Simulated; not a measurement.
# N4Be4Ca2, HSE06: a self-consistent calculation at fixed positions

Program: an electronic-structure code (development build), plane waves with its own PAW datasets. The cell is strained, with displaced atoms. It was generated, and needn't be a real material.

## Input

Lengths are in Å, energies in eV and positions fractional. Keys for the starting density, mixing and convergence are left out.

```yaml
crystal:
  lattice:
    - [-2.910078, 2.881554, 3.322059]
    - [2.893332, -2.898717, 3.322395]
    - [2.860424, 2.849062, -3.335933]
  atoms:
    - { symbol: "N", position: [0.320869, 0.827697, 0.165815] }
    - { symbol: "N", position: [0.823492, 0.661308, 0.497954] }
    - { symbol: "N", position: [0.674394, 0.171113, 0.823209] }
    - { symbol: "N", position: [0.175166, 0.342786, 0.510448] }
    - { symbol: Be, position: [0.874862, 0.393013, 0.259753] }
    - { symbol: Be, position: [0.366023, 0.090115, 0.462977] }
    - { symbol: Be, position: [0.116509, 0.61866, 0.740434] }
    - { symbol: Be, position: [0.625169, 0.885263, 0.505764] }
    - { symbol: Ca, position: [0.247105, 0.248718, 0.00268] }
    - { symbol: Ca, position: [0.729774, 0.735706, 0.986749] }
kpoints:
  mp_grid: { grid: [3, 3, 3], shift: [0, 0, 0] }
magnetization:
  spin_polarized: false
scf:
  occupations: { method: fermi_dirac }
hamiltonian:
  pseudopotentials: { kind: paw }
  xc: hse06
basis:
  ecutwfc: 420
```

## Result

The hybrid ran on the mesh above. Its free energy and density were then corrected to a 4×4×5 mesh, by adding the change that a PBE run showed between the two meshes.

- Free energy: -5552.5002 eV per cell, -555.2500 eV per atom (its zero depends on the PAW datasets)
- Valence electrons: 48
- k-points at the start of the run: 14
- Spin: not polarised

Electrons near each atom are the smooth valence density's integral over a sphere (radii in Å: N 1.02, Be 1.31, Ca 1.40). The spheres may overlap, only waves up to 11 Å⁻¹ are summed, and the values aren't ionic charges.

| Atom | Electrons |
|---|---|
| N 1 | 5.11 |
| N 2 | 5.04 |
| N 3 | 5.02 |
| N 4 | 4.97 |
| Be 5 | 3.37 |
| Be 6 | 3.77 |
| Be 7 | 3.55 |
| Be 8 | 3.62 |
| Ca 9 | 8.48 |
| Ca 10 | 8.49 |

Long-wave Fourier components of the smooth valence density, as the integral over the cell of the density times exp(-iG·r), in electrons:

| h k l | d, Å | Re | Im |
|---|---|---|---|
| 1 0 -1 | 4.360 | 0.89 | -0.38 |
| 0 1 -1 | 4.350 | -0.31 | 0.20 |
| 0 1 0 | 4.339 | -1.10 | 0.22 |
| 1 0 0 | 4.328 | -0.66 | -0.10 |
| 1 -1 0 | 4.095 | 7.57 | 0.21 |
| 0 0 1 | 4.025 | 7.32 | 0.66 |
| 1 1 -1 | 3.322 | 6.04 | -1.07 |
| 1 -1 -1 | 2.877 | 4.90 | -0.21 |
| 1 -1 1 | 2.865 | 3.57 | 0.52 |
| 0 2 -1 | 2.580 | -14.0 | -0.41 |
| 2 0 -1 | 2.580 | -13.2 | -1.01 |
| 1 1 -2 | 2.571 | -14.4 | -0.83 |
| 1 1 0 | 2.553 | -12.8 | -1.15 |
| 2 -1 -1 | 2.414 | -8.63 | -0.23 |

This state isn't known to be the ground state.
